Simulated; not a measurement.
# InK2Br6Na, a composed functional: a self-consistent calculation at fixed positions

Program: an electronic-structure code (development build), plane waves with its own PAW datasets. The cell is a known structure type with other elements put in, then strained and with its atoms displaced. It was generated, and needn't be a real material.

## Input

Lengths are in Å, energies in eV and positions fractional. Keys for the starting density, mixing and convergence are left out.

```yaml
crystal:
  lattice:
    - [0.000676, 5.28702, 5.25983]
    - [5.298813, -0.039951, 5.300458]
    - [5.273554, 5.302389, -0.014693]
  atoms:
    - { symbol: In, position: [0.517484, 0.492831, 0.502382] }
    - { symbol: K, position: [0.271771, 0.230409, 0.249758] }
    - { symbol: K, position: [0.751501, 0.754242, 0.727637] }
    - { symbol: Br, position: [0.722192, 0.251857, 0.263592] }
    - { symbol: Br, position: [0.28023, 0.717218, 0.249625] }
    - { symbol: Br, position: [0.243816, 0.746246, 0.760292] }
    - { symbol: Br, position: [0.719239, 0.291197, 0.729629] }
    - { symbol: Br, position: [0.25278, 0.272484, 0.728417] }
    - { symbol: Br, position: [0.739102, 0.758481, 0.265566] }
    - { symbol: Na, position: [0.992842, 0.002275, 0.993285] }
kpoints:
  mp_grid: { grid: [3, 3, 3], shift: [0.5, 0.5, 0.0] }
magnetization:
  spin_polarized: false
scf:
  occupations: { method: fermi_dirac, width: 0.0115 }
  lower_state_search: "off"
hamiltonian:
  pseudopotentials: { kind: paw }
  xc: { exchange: r2scan, correlation: pbe }
basis:
  ecutwfc: 500
```

## Result

- Free energy: -26954.7982 eV per cell, -2695.4798 eV per atom (its zero depends on the PAW datasets)
- Energy extrapolated to zero smearing: -26954.7982 eV per cell
- Valence electrons: 82
- k-points at the start of the run: 14
- Spin: not polarised

Electrons near each atom are the smooth valence density's integral over a sphere (radii in Å: In 1.40, K 1.40, Br 1.40, Na 1.40). The spheres may overlap, only waves up to 11 Å⁻¹ are summed, and the values aren't ionic charges.

| Atom | Electrons |
|---|---|
| In 1 | 11.62 |
| K 2 | 7.78 |
| K 3 | 7.78 |
| Br 4 | 6.23 |
| Br 5 | 6.19 |
| Br 6 | 6.20 |
| Br 7 | 6.34 |
| Br 8 | 6.22 |
| Br 9 | 6.22 |
| Na 10 | 8.40 |

Long-wave Fourier components of the smooth valence density, as its integral over the cell times exp(-iG·r), in electrons:

| h k l | d, Å | Re | Im |
|---|---|---|---|
| 0 1 0 | 6.156 | -5.12 | -0.35 |
| 0 0 1 | 6.117 | -6.09 | 0.34 |
| 1 1 1 | 6.095 | -1.41 | 1.41 |
| 1 0 0 | 6.093 | -7.21 | 1.41 |
| 1 0 1 | 5.314 | 15.3 | -0.47 |
| 1 1 0 | 5.287 | 14.8 | 1.64 |
| 0 1 1 | 5.286 | 14.7 | -0.83 |
| 0 1 -1 | 3.768 | 20.1 | 2.18 |
| 1 -1 0 | 3.756 | 20.1 | -2.43 |
| 1 2 1 | 3.747 | 19.4 | 2.23 |
| 1 1 2 | 3.739 | 19.3 | 0.55 |
| 1 0 -1 | 3.729 | 19.6 | -4.56 |
| 2 1 1 | 3.729 | 19.4 | -0.11 |
| 1 -1 1 | 3.216 | -1.35 | 2.32 |

This state isn't known to be the ground state.
